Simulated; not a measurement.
# Al12Ni4, PBE: a self-consistent calculation at fixed positions

Program: an electronic-structure code (development build), plane waves with its own PAW datasets. The cell is a known structure type with other elements put in, at an estimated volume. It was generated, and needn't be a real material.

## Input

Lengths are in Å, energies in eV and positions fractional. Keys for the starting density, mixing and convergence are left out.

```yaml
crystal:
  lattice:
    - [1.911732, 5.735196, -8.262813]
    - [3.823464, 0.0, 0.0]
    - [-1.911732, 1.911732, 8.262813]
  atoms:
    - { symbol: Al, position: [0.125, 0.25, 0.625] }
    - { symbol: Al, position: [0.625, 0.25, 0.125] }
    - { symbol: Al, position: [0.375, 0.75, 0.875] }
    - { symbol: Al, position: [0.875, 0.75, 0.375] }
    - { symbol: Ni, position: [0.44025, 0.1195, 0.67925] }
    - { symbol: Ni, position: [0.94025, 0.1195, 0.17925] }
    - { symbol: Ni, position: [0.05975, 0.8805, 0.82075] }
    - { symbol: Ni, position: [0.55975, 0.8805, 0.32075] }
    - { symbol: Al, position: [0.25, 0.0, 0.25] }
    - { symbol: Al, position: [0.75, 0.0, 0.75] }
    - { symbol: Al, position: [0.0, 0.5, 0.0] }
    - { symbol: Al, position: [0.5, 0.5, 0.5] }
    - { symbol: Al, position: [0.317, 0.366, 0.049] }
    - { symbol: Al, position: [0.817, 0.366, 0.549] }
    - { symbol: Al, position: [0.183, 0.634, 0.451] }
    - { symbol: Al, position: [0.683, 0.634, 0.951] }
kpoints:
  mp_grid: { grid: [3, 5, 3], shift: [0.5, 0.0, 0.0] }
magnetization:
  spin_polarized: false
scf:
  occupations: { method: gaussian, width: 0.087 }
hamiltonian:
  pseudopotentials: { kind: paw }
  xc: pbe
basis:
  ecutwfc: 420
```

## Result

- Free energy: -29811.4228 eV per cell, -1863.2139 eV per atom (its zero depends on the PAW datasets)
- Energy extrapolated to zero smearing: -29811.4101 eV per cell
- Valence electrons: 108
- k-points at the start of the run: 23
- Spin: not polarised

Electrons near each atom are the smooth valence density's integral over a sphere (radii in Å: Al 1.40, Ni 1.38). The spheres may overlap, only waves up to 11 Å⁻¹ are summed, and the values aren't ionic charges.

| Atom | Electrons |
|---|---|
| Al 1 | 2.24 |
| Al 2 | 2.24 |
| Al 3 | 2.24 |
| Al 4 | 2.24 |
| Ni 5 | 17.56 |
| Ni 6 | 17.56 |
| Ni 7 | 17.56 |
| Ni 8 | 17.56 |
| Al 9 | 2.18 |
| Al 10 | 2.18 |
| Al 11 | 2.17 |
| Al 12 | 2.17 |
| Al 13 | 2.19 |
| Al 14 | 2.19 |
| Al 15 | 2.19 |
| Al 16 | 2.19 |

Long-wave Fourier components of the smooth valence density, as its integral over the cell times exp(-iG·r), in electrons:

| h k l | d, Å | Re | Im |
|---|---|---|---|
| 1 0 -1 | 8.263 | 3.64 | 0.00 |
| 2 0 -2 | 4.131 | -55.8 | 0.00 |
| 0 1 0 | 3.725 | 40.9 | 0.00 |
| 1 0 1 | 3.725 | 40.9 | 0.00 |
| 1 1 -1 | 3.725 | 40.9 | 0.00 |
| 2 0 0 | 3.725 | 40.9 | 0.00 |
| 0 0 2 | 3.141 | -33.1 | 0.00 |
| 1 -1 -1 | 3.141 | -33.0 | 0.00 |
| 2 1 -2 | 3.141 | -33.0 | 0.00 |
| 3 0 -1 | 3.141 | -33.0 | 0.00 |
| 3 0 -3 | 2.754 | -10.4 | 0.00 |
| 1 -1 1 | 2.704 | 50.5 | 0.00 |
| 2 1 0 | 2.704 | 50.5 | 0.00 |
| 0 1 -2 | 2.570 | 3.38 | 0.00 |

This state isn't known to be the ground state.
